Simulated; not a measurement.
# H2Er, HSE06: a self-consistent calculation at fixed positions

Program: an electronic-structure code (development build), plane waves with its own PAW datasets. The cell is a known structure type with other elements put in, at an estimated volume. It was generated, and needn't be a real material.

## Input

Lengths are in Å, energies in eV and positions fractional. Keys for the starting density, mixing and convergence are left out.

```yaml
crystal:
  lattice:
    - [0.0, 2.639244, 2.639244]
    - [2.639244, 0.0, 2.639244]
    - [2.639244, 2.639244, 0.0]
  atoms:
    - { symbol: H, position: [0.25, 0.25, 0.25] }
    - { symbol: H, position: [0.75, 0.75, 0.75] }
    - { symbol: Er, position: [0.0, 0.0, 0.0] }
kpoints:
  mp_grid: { grid: [4, 4, 4], shift: [0, 0, 0] }
magnetization:
  spin_polarized: false
scf:
  occupations: { method: fermi_dirac, width: 0.0311 }
hamiltonian:
  pseudopotentials: { kind: paw }
  xc: hse06
basis:
  ecutwfc: 420
```

## Result

The hybrid ran on the mesh above. Its free energy and density were then corrected to a 6×6×6 mesh, by adding the change that a PBE run showed between the two meshes.

- Free energy: -12117.8103 eV per cell, -4039.2701 eV per atom (its zero depends on the PAW datasets)
- Valence electrons: 24
- Spin: not polarised

Electrons near each atom are the smooth valence density's integral over a sphere (radii in Å: H 0.66, Er 1.40). The spheres may overlap, only waves up to 11 Å⁻¹ are summed, and the values aren't ionic charges.

| Atom | Electrons |
|---|---|
| H 1 | 0.70 |
| H 2 | 0.70 |
| Er 3 | 20.07 |

Long-wave Fourier components of the smooth valence density, as its integral over the cell times exp(-iG·r), in electrons:

| h k l | d, Å | Re | Im |
|---|---|---|---|
| 0 0 1 | 3.047 | 14.8 | 0.00 |
| 0 1 0 | 3.047 | 14.8 | 0.00 |
| 1 0 0 | 3.047 | 14.8 | 0.00 |
| 1 1 1 | 3.047 | 14.8 | 0.00 |
| 0 1 1 | 2.639 | 12.0 | 0.00 |
| 1 0 1 | 2.639 | 12.0 | 0.00 |
| 1 1 0 | 2.639 | 12.0 | 0.00 |
| 0 1 -1 | 1.866 | 10.4 | 0.00 |
| 1 0 -1 | 1.866 | 10.4 | 0.00 |
| 1 1 2 | 1.866 | 10.4 | 0.00 |
| 1 2 1 | 1.866 | 10.4 | 0.00 |
| 1 -1 0 | 1.866 | 10.4 | 0.00 |
| 2 1 1 | 1.866 | 10.4 | 0.00 |
| 0 1 2 | 1.591 | 7.51 | 0.00 |

A later search on this cell and these settings reached a lower state, so the state above isn't the ground state.
